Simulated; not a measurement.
# Cl2Li2O4H8, PBE: a self-consistent calculation at fixed positions

Program: an electronic-structure code (development build), plane waves with its own PAW datasets. The cell is a known structure type with other elements put in, then strained and with its atoms displaced. It was generated, and needn't be a real material.

## Input

Lengths are in Å, energies in eV and positions fractional. Keys for the starting density, mixing and convergence are left out.

```yaml
crystal:
  lattice:
    - [5.269547, -0.06275, 0.030475]
    - [2.561773, 5.80784, -0.083414]
    - [0.88238, 2.614747, 5.590144]
  atoms:
    - { symbol: Cl, position: [0.260481, 0.11118, 0.261005] }
    - { symbol: Cl, position: [0.758407, 0.876726, 0.762342] }
    - { symbol: Li, position: [0.299231, 0.37467, 0.487812] }
    - { symbol: Li, position: [0.669027, 0.62082, 0.521666] }
    - { symbol: O, position: [0.997109, 0.693645, 0.296277] }
    - { symbol: O, position: [0.020473, 0.267278, 0.717297] }
    - { symbol: O, position: [0.60767, 0.478933, 0.292016] }
    - { symbol: O, position: [0.399943, 0.498404, 0.72647] }
    - { symbol: H, position: [0.970628, 0.865396, 0.302633] }
    - { symbol: H, position: [0.017087, 0.135319, 0.68135] }
    - { symbol: H, position: [0.788711, 0.368736, 0.311804] }
    - { symbol: H, position: [0.193969, 0.632349, 0.697291] }
    - { symbol: H, position: [0.583934, 0.616357, 0.123026] }
    - { symbol: H, position: [0.412234, 0.370396, 0.880752] }
    - { symbol: H, position: [0.941272, 0.801295, 0.122047] }
    - { symbol: H, position: [0.029487, 0.229572, 0.859389] }
kpoints:
  mp_grid: { grid: [4, 4, 3], shift: [0.0, 0.0, 0.0] }
magnetization:
  spin_polarized: false
scf:
  occupations: { method: fermi_dirac }
  lower_state_search: "off"
hamiltonian:
  pseudopotentials: { kind: paw }
  xc: pbe
basis:
  ecutwfc: 420
```

## Result

- Free energy: -4972.9568 eV per cell, -310.8098 eV per atom (its zero depends on the PAW datasets)
- Energy extrapolated to zero smearing: -4972.9568 eV per cell
- Valence electrons: 52
- k-points at the start of the run: 26
- Spin: not polarised

Electrons near each atom are the smooth valence density's integral over a sphere (radii in Å: Cl 1.28, Li 1.40, O 0.95, H 0.66). The spheres may overlap, only waves up to 11 Å⁻¹ are summed, and the values aren't ionic charges.

| Atom | Electrons |
|---|---|
| Cl 1 | 6.20 |
| Cl 2 | 6.20 |
| Li 3 | 3.18 |
| Li 4 | 3.06 |
| O 5 | 5.90 |
| O 6 | 6.18 |
| O 7 | 6.02 |
| O 8 | 5.97 |
| H 9 | 0.84 |
| H 10 | 1.05 |
| H 11 | 1.18 |
| H 12 | 0.82 |
| H 13 | 0.90 |
| H 14 | 1.10 |
| H 15 | 0.94 |
| H 16 | 1.54 |

Long-wave Fourier components of the smooth valence density, as its integral over the cell times exp(-iG·r), in electrons:

| h k l | d, Å | Re | Im |
|---|---|---|---|
| 0 0 1 | 5.628 | -8.83 | 0.42 |
| 0 1 0 | 5.325 | -9.30 | -0.91 |
| 0 1 1 | 5.034 | 9.23 | 1.15 |
| 1 0 0 | 4.845 | 2.16 | -0.43 |
| 1 1 0 | 4.512 | -1.41 | 0.24 |
| 1 1 1 | 4.238 | -2.81 | 1.28 |
| 1 0 -1 | 3.732 | 1.26 | 0.12 |
| 1 0 1 | 3.615 | -0.45 | 0.98 |
| 0 1 -1 | 3.258 | 0.82 | -0.19 |
| 1 2 1 | 3.081 | 1.19 | -0.20 |
| 1 1 -1 | 3.076 | 1.64 | 0.12 |
| 1 -1 0 | 3.062 | 15.2 | -0.57 |
| 0 1 2 | 3.060 | 0.27 | 0.18 |
| 1 -1 -1 | 3.036 | 17.8 | -1.77 |

This state isn't known to be the ground state.
